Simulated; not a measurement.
# NaF6Ge, a composed functional: a self-consistent calculation at fixed positions

Program: an electronic-structure code (development build), plane waves with its own PAW datasets. The cell is a crystal's, with a point defect. It was generated, and needn't be a real material.

## Input

Lengths are in Å, energies in eV and positions fractional. Keys for the starting density, mixing and convergence are left out.

```yaml
crystal:
  lattice:
    - [-0.009901, 3.8898, 3.835992]
    - [3.9011, -0.026054, 3.852145]
    - [3.845802, 3.850655, 0.029244]
  atoms:
    - { symbol: Na, position: [0.4982, 0.494051, 0.502834] }
    - { symbol: F, position: [0.802921, 0.201344, 0.199831] }
    - { symbol: F, position: [0.210647, 0.796121, 0.204425] }
    - { symbol: F, position: [0.199564, 0.802302, 0.795954] }
    - { symbol: F, position: [0.797958, 0.199683, 0.796077] }
    - { symbol: F, position: [0.201646, 0.20548, 0.795118] }
    - { symbol: F, position: [0.793323, 0.800071, 0.20263] }
    - { symbol: Ge, position: [0.001534, 0.001139, 0.002844] }
kpoints:
  mp_grid: { grid: [4, 4, 4], shift: [0.5, 0.5, 0.5] }
magnetization:
  spin_polarized: false
scf:
  occupations: { method: fermi_dirac }
  lower_state_search: "off"
hamiltonian:
  pseudopotentials: { kind: paw }
  xc: { exchange: { slater: 0.51, b88: 0.49 }, correlation: pbesol }
total_charge: -1
basis:
  ecutwfc: 420
```

## Result

- Free energy: -10506.2709 eV per cell, -1313.2839 eV per atom (its zero depends on the PAW datasets)
- Energy extrapolated to zero smearing: -10506.2709 eV per cell
- Valence electrons: 66
- k-points at the start of the run: 32
- Spin: not polarised

Electrons near each atom are the smooth valence density's integral over a sphere (radii in Å: Na 1.40, F 0.96, Ge 1.40). The spheres may overlap, only waves up to 11 Å⁻¹ are summed, and the values aren't ionic charges.

| Atom | Electrons |
|---|---|
| Na 1 | 8.41 |
| F 2 | 7.01 |
| F 3 | 6.95 |
| F 4 | 6.98 |
| F 5 | 6.96 |
| F 6 | 7.01 |
| F 7 | 6.98 |
| Ge 8 | 21.72 |

Long-wave Fourier components of the smooth valence density, as its integral over the cell times exp(-iG·r), in electrons:

| h k l | d, Å | Re | Im |
|---|---|---|---|
| 0 1 0 | 4.498 | 15.2 | -0.42 |
| 1 0 0 | 4.473 | 14.8 | -0.26 |
| 1 1 1 | 4.459 | 14.3 | -0.65 |
| 0 0 1 | 4.414 | 14.6 | 0.02 |
| 1 0 1 | 3.883 | 32.0 | 0.31 |
| 0 1 1 | 3.878 | 32.4 | -0.13 |
| 1 1 0 | 3.829 | 32.1 | -0.21 |
| 1 -1 0 | 2.767 | 8.72 | 0.49 |
| 1 2 1 | 2.741 | 8.55 | 0.29 |
| 2 1 1 | 2.731 | 8.06 | -0.07 |
| 0 1 -1 | 2.722 | 8.40 | 0.28 |
| 1 1 2 | 2.721 | 8.21 | -0.17 |
| 1 0 -1 | 2.709 | 8.56 | 0.10 |
| 0 2 1 | 2.354 | 0.50 | -0.55 |

This state isn't known to be the ground state.
